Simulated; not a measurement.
# Te8Os4, a composed functional: a self-consistent calculation at fixed positions

Program: an electronic-structure code (development build), plane waves with its own PAW datasets. The cell is a slab in vacuum. It was generated, and needn't be a real material.

## Input

Lengths are in Å, energies in eV and positions fractional. Keys for the starting density, mixing and convergence are left out.

```yaml
crystal:
  lattice:
    - [6.34765, 0.0, 0.0]
    - [-0.055914, 6.602033, 0.0]
    - [0.0, 0.0, 22.66420132]
  atoms:
    - { symbol: Te, position: [0.336418, 0.368023, 0.59287909] }
    - { symbol: Te, position: [0.639757, 0.878874, 0.51254108] }
    - { symbol: Te, position: [0.11557, 0.60533, 0.43856478] }
    - { symbol: Te, position: [0.869818, 0.132222, 0.37519466] }
    - { symbol: Te, position: [0.614073, 0.637622, 0.37504079] }
    - { symbol: Te, position: [0.3538, 0.126366, 0.45230681] }
    - { symbol: Te, position: [0.888781, 0.373184, 0.50877745] }
    - { symbol: Te, position: [0.14475, 0.879537, 0.58522335] }
    - { symbol: Os, position: [0.993554, 0.989475, 0.47790366] }
    - { symbol: Os, position: [0.989995, 0.469708, 0.61524624] }
    - { symbol: Os, position: [0.509696, 0.98059, 0.62495921] }
    - { symbol: Os, position: [0.51377, 0.491247, 0.48335139] }
kpoints:
  mp_grid: { grid: [3, 3, 1], shift: [0.5, 0.5, 0.0] }
magnetization:
  spin_polarized: false
scf:
  occupations: { method: cold, width: 0.1088 }
  lower_state_search: "off"
hamiltonian:
  pseudopotentials: { kind: paw }
  xc: { exchange: { b88: 0.23, pbe: 0.77 }, correlation: pbe }
efield:
  axis: 3
  dipole_correction: true
basis:
  ecutwfc: 420
```

## Result

- Free energy: -101441.1722 eV per cell, -8453.4310 eV per atom (its zero depends on the PAW datasets)
- Energy extrapolated to zero smearing: -101441.1807 eV per cell
- Valence electrons: 192
- k-points at the start of the run: 5
- Spin: not polarised

Electrons near each atom are the smooth valence density's integral over a sphere (radii in Å: Te 1.40, Os 1.40). The spheres may overlap, only waves up to 11 Å⁻¹ are summed, and the values aren't ionic charges.

| Atom | Electrons |
|---|---|
| Te 1 | 14.20 |
| Te 2 | 14.21 |
| Te 3 | 14.12 |
| Te 4 | 13.98 |
| Te 5 | 13.96 |
| Te 6 | 14.19 |
| Te 7 | 14.30 |
| Te 8 | 14.07 |
| Os 9 | 15.05 |
| Os 10 | 14.78 |
| Os 11 | 14.54 |
| Os 12 | 14.80 |

Long-wave Fourier components of the smooth valence density, as its integral over the cell times exp(-iG·r), in electrons:

| h k l | d, Å | Re | Im |
|---|---|---|---|
| 0 0 1 | 22.664 | -165 | 3.72 |
| 0 0 2 | 11.332 | 98.8 | -4.81 |
| 0 0 3 | 7.555 | -28.2 | 1.35 |
| 0 1 0 | 6.602 | 0.35 | -2.91 |
| 1 0 0 | 6.347 | 4.11 | -0.80 |
| 0 1 1 | 6.339 | 1.62 | 4.15 |
| 0 1 -1 | 6.339 | -1.75 | 1.17 |
| 1 0 1 | 6.112 | 12.1 | 0.71 |
| 1 0 -1 | 6.112 | -21.1 | 3.71 |
| 0 1 2 | 5.705 | -2.54 | -3.88 |
| 0 1 -2 | 5.705 | 2.01 | -0.22 |
| 0 0 4 | 5.666 | -15.2 | 7.01 |
| 1 0 2 | 5.538 | -17.5 | -2.31 |
| 1 0 -2 | 5.538 | 27.2 | -5.88 |

This state isn't known to be the ground state.
